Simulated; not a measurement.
# Ir3Zr3Ge3, PBE: a self-consistent calculation at fixed positions

Program: an electronic-structure code (development build), plane waves with its own PAW datasets. The cell is a known structure type with other elements put in, at an estimated volume. It was generated, and needn't be a real material.

## Input

Lengths are in Å, energies in eV and positions fractional. Keys for the starting density, mixing and convergence are left out.

```yaml
crystal:
  lattice:
    - [6.981815, 0.0, 0.0]
    - [-3.490908, 6.046433, 0.0]
    - [0.0, 0.0, 3.491861]
  atoms:
    - { symbol: Ir, position: [0.0, 0.0, 0.5] }
    - { symbol: Zr, position: [0.602, 0.0, 0.5] }
    - { symbol: Zr, position: [0.398, 0.398, 0.5] }
    - { symbol: Zr, position: [0.0, 0.602, 0.5] }
    - { symbol: Ge, position: [0.265, 0.0, 0.0] }
    - { symbol: Ge, position: [0.735, 0.735, 0.0] }
    - { symbol: Ge, position: [0.0, 0.265, 0.0] }
    - { symbol: Ir, position: [0.3333, 0.6667, 0.0] }
    - { symbol: Ir, position: [0.6667, 0.3333, 0.0] }
kpoints:
  mp_grid: { grid: [3, 3, 5], shift: [0.0, 0.0, 0.5] }
magnetization:
  spin_polarized: false
scf:
  occupations: { method: fermi_dirac }
  lower_state_search: "off"
hamiltonian:
  pseudopotentials: { kind: paw }
  xc: pbe
basis:
  ecutwfc: 420
```

## Result

- Free energy: -61249.5899 eV per cell, -6805.5100 eV per atom (its zero depends on the PAW datasets)
- Energy extrapolated to zero smearing: -61249.5676 eV per cell
- Valence electrons: 129
- k-points at the start of the run: 12
- Spin: not polarised

Electrons near each atom are the smooth valence density's integral over a sphere (radii in Å: Ir 1.40, Zr 1.40, Ge 1.40). The spheres may overlap, only waves up to 11 Å⁻¹ are summed, and the values aren't ionic charges.

| Atom | Electrons |
|---|---|
| Ir 1 | 16.43 |
| Zr 2 | 10.18 |
| Zr 3 | 10.18 |
| Zr 4 | 10.18 |
| Ge 5 | 13.38 |
| Ge 6 | 13.38 |
| Ge 7 | 13.38 |
| Ir 8 | 16.30 |
| Ir 9 | 16.30 |

Long-wave Fourier components of the smooth valence density, as the integral over the cell of the density times exp(-iG·r), in electrons:

| h k l | d, Å | Re | Im |
|---|---|---|---|
| 0 1 0 | 6.046 | 4.24 | 0.00 |
| 1 0 0 | 6.046 | 4.24 | 0.00 |
| 1 -1 0 | 6.046 | 4.22 | 0.00 |
| 0 0 1 | 3.492 | 22.0 | 0.00 |
| 1 1 0 | 3.491 | 12.8 | -7.81 |
| 2 -1 0 | 3.491 | 12.8 | 7.81 |
| 1 -2 0 | 3.491 | 12.8 | -7.81 |
| 0 1 1 | 3.024 | -8.66 | 0.00 |
| 0 1 -1 | 3.024 | -8.66 | 0.00 |
| 1 0 1 | 3.024 | -8.66 | 0.00 |
| 1 0 -1 | 3.024 | -8.66 | 0.00 |
| 1 -1 1 | 3.024 | -8.67 | 0.00 |
| 1 -1 -1 | 3.024 | -8.67 | 0.00 |
| 0 2 0 | 3.023 | -0.05 | 0.00 |

This state isn't known to be the ground state.
